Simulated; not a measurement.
# Si4Re4La2, a composed functional +U: a self-consistent calculation at fixed positions

Program: an electronic-structure code (development build), plane waves with its own PAW datasets. The cell is strained, with displaced atoms. It was generated, and needn't be a real material.

## Input

Lengths are in Å, energies in eV and positions fractional. Keys for the starting density, mixing and convergence are left out.

```yaml
crystal:
  lattice:
    - [0.11504, 4.169157, 0.031969]
    - [4.318748, 0.117556, 0.014232]
    - [2.18155, 2.062229, -10.625993]
  atoms:
    - { symbol: Si, position: [0.619123, 0.355683, 0.296722] }
    - { symbol: Si, position: [0.434815, 0.696419, 0.719337] }
    - { symbol: Re, position: [0.985159, 0.688114, 0.570374] }
    - { symbol: Re, position: [0.026656, 0.269759, 0.432271] }
    - { symbol: Re, position: [0.424749, 0.172616, 0.587462] }
    - { symbol: Re, position: [0.528445, 0.82698, 0.414491] }
    - { symbol: La, position: [0.131799, 0.946828, 0.164032] }
    - { symbol: La, position: [0.879244, 0.100428, 0.815614] }
    - { symbol: Si, position: [0.695265, 0.479973, 0.062449] }
    - { symbol: Si, position: [0.286165, 0.543585, 0.936791] }
kpoints:
  mp_grid: { grid: [5, 4, 2], shift: [0.0, 0.5, 0.0] }
magnetization:
  spin_polarized: false
scf:
  occupations: { method: fermi_dirac }
  lower_state_search: "off"
hamiltonian:
  pseudopotentials: { kind: paw }
  xc: { exchange: r2scan, correlation: pbesol }
  hubbard:
    projectors: all-electron-ortho-atomic
    sites: [{ species: Re, l: d, u_eff: 2.86 }]
basis:
  ecutwfc: 500
```

## Result

- Free energy: -58678.6820 eV per cell, -5867.8682 eV per atom (its zero depends on the PAW datasets)
- Energy extrapolated to zero smearing: -58678.6085 eV per cell
- Valence electrons: 98
- k-points at the start of the run: 20
- Spin: not polarised

Electrons near each atom are the smooth valence density's integral over a sphere (radii in Å: Si 1.40, Re 1.40, La 1.40). The spheres may overlap, only waves up to 11 Å⁻¹ are summed, and the values aren't ionic charges.

| Atom | Electrons |
|---|---|
| Si 1 | 3.83 |
| Si 2 | 3.90 |
| Re 3 | 13.82 |
| Re 4 | 13.88 |
| Re 5 | 13.94 |
| Re 6 | 13.84 |
| La 7 | 8.22 |
| La 8 | 8.27 |
| Si 9 | 3.45 |
| Si 10 | 3.52 |

Eigenvalues of the Hubbard occupation matrices (for one spin):

- Re 3 5d: 0.52 0.57 0.59 0.62 0.67
- Re 4 5d: 0.52 0.56 0.60 0.64 0.68
- Re 5 5d: 0.53 0.56 0.62 0.66 0.69
- Re 6 5d: 0.51 0.54 0.64 0.67 0.68

Long-wave Fourier components of the smooth valence density, as its integral over the cell times exp(-iG·r), in electrons:

| h k l | d, Å | Re | Im |
|---|---|---|---|
| 0 0 1 | 10.648 | -36.2 | 1.06 |
| 0 0 2 | 5.324 | 17.4 | -1.04 |
| 0 1 0 | 4.233 | 9.74 | -1.76 |
| 0 1 1 | 4.223 | 0.52 | -0.38 |
| 1 0 0 | 4.098 | 5.12 | -3.56 |
| 1 0 1 | 4.075 | -0.06 | 3.16 |
| 0 1 -1 | 3.696 | -4.19 | 1.50 |
| 0 1 2 | 3.677 | -1.51 | 0.91 |
| 1 0 -1 | 3.615 | 2.54 | 1.44 |
| 1 0 2 | 3.568 | -6.55 | -3.93 |
| 0 0 3 | 3.549 | -10.4 | -2.17 |
| 1 1 1 | 3.081 | 5.92 | 0.21 |
| 0 1 -2 | 3.040 | -6.34 | 0.10 |
| 0 1 3 | 3.022 | -7.16 | -2.31 |

This state isn't known to be the ground state.
